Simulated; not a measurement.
# Ge4Ru2Tb4, PBE: a self-consistent calculation at fixed positions

Program: an electronic-structure code (development build), plane waves with its own PAW datasets. The cell matches entry 1525704 of the Crystallography Open Database, at 1.010 times its volume per atom.

## Input

Lengths are in Å, energies in eV and positions fractional. Keys for the starting density, mixing and convergence are left out.

```yaml
crystal:
  lattice:
    - [5.40716846, 2.14295138, 0.0]
    - [5.40716846, -2.14295138, 0.0]
    - [4.86435968, 0.0, -8.98444295]
  atoms:
    - { symbol: Ge, position: [0.1442, 0.1442, 0.9404] }
    - { symbol: Ge, position: [0.8558, 0.8558, 0.0596] }
    - { symbol: Ru, position: [0.7728, 0.7728, 0.869] }
    - { symbol: Ru, position: [0.2272, 0.2272, 0.131] }
    - { symbol: Tb, position: [0.3138, 0.3138, 0.6144] }
    - { symbol: Tb, position: [0.6862, 0.6862, 0.3856] }
    - { symbol: Tb, position: [0.5027, 0.5027, 0.8259] }
    - { symbol: Tb, position: [0.4973, 0.4973, 0.1741] }
    - { symbol: Ge, position: [0.0056, 0.0056, 0.6278] }
    - { symbol: Ge, position: [0.9944, 0.9944, 0.3722] }
kpoints:
  mp_grid: { grid: [5, 5, 2], shift: [0.5, 0.5, 0.5] }
magnetization:
  spin_polarized: true
scf:
  occupations: { method: cold, width: 0.0327 }
hamiltonian:
  pseudopotentials: { kind: paw }
  xc: pbe
basis:
  ecutwfc: 420
```

## Result

- Free energy: -68719.6469 eV per cell, -6871.9647 eV per atom (its zero depends on the PAW datasets)
- Energy extrapolated to zero smearing: -68719.6467 eV per cell
- Valence electrons: 164
- k-points at the start of the run: 15
- Spin: collinear
- Total spin moment of the cell: about 23.9 μB

Electrons near each atom are the smooth valence density's integral over a sphere (radii in Å: Ge 1.40, Ru 1.40, Tb 1.40). The spheres may overlap, only waves up to 11 Å⁻¹ are summed, and the values aren't ionic charges. The spin moments are the program's own, from other spheres that don't overlap.

| Atom | Electrons | Spin moment, μB |
|---|---|---|
| Ge 1 | 13.33 | -0.01 |
| Ge 2 | 13.33 | -0.01 |
| Ru 3 | 15.29 | -0.03 |
| Ru 4 | 15.29 | -0.03 |
| Tb 5 | 16.75 | 5.88 |
| Tb 6 | 16.75 | 5.88 |
| Tb 7 | 16.79 | 5.89 |
| Tb 8 | 16.79 | 5.89 |
| Ge 9 | 13.13 | -0.02 |
| Ge 10 | 13.13 | -0.02 |

Long-wave Fourier components of the smooth valence density, as its integral over the cell times exp(-iG·r), in electrons:

| h k l | d, Å | Re | Im |
|---|---|---|---|
| 0 0 1 | 8.984 | 16.4 | 0.00 |
| 1 1 1 | 5.397 | -19.0 | 0.00 |
| 1 1 0 | 4.755 | 2.32 | 0.00 |
| 1 1 2 | 4.508 | 5.68 | 0.00 |
| 0 0 2 | 4.492 | 1.03 | 0.00 |
| 0 1 0 | 3.907 | 0.92 | 0.00 |
| 1 0 0 | 3.907 | 0.92 | 0.00 |
| 0 1 1 | 3.871 | 1.03 | 0.00 |
| 1 0 1 | 3.871 | 1.03 | 0.00 |
| 1 1 -1 | 3.560 | -0.97 | 0.00 |
| 1 1 3 | 3.355 | -4.84 | 0.00 |
| 0 1 -1 | 3.351 | -10.3 | 0.00 |
| 1 0 -1 | 3.351 | -10.3 | 0.00 |
| 0 1 2 | 3.283 | -12.1 | 0.00 |

A later search on this cell and these settings reached a state 1.3 meV per atom lower, so the state above isn't the ground state. An open f shell has many self-consistent states, and a run often ends in a higher one.
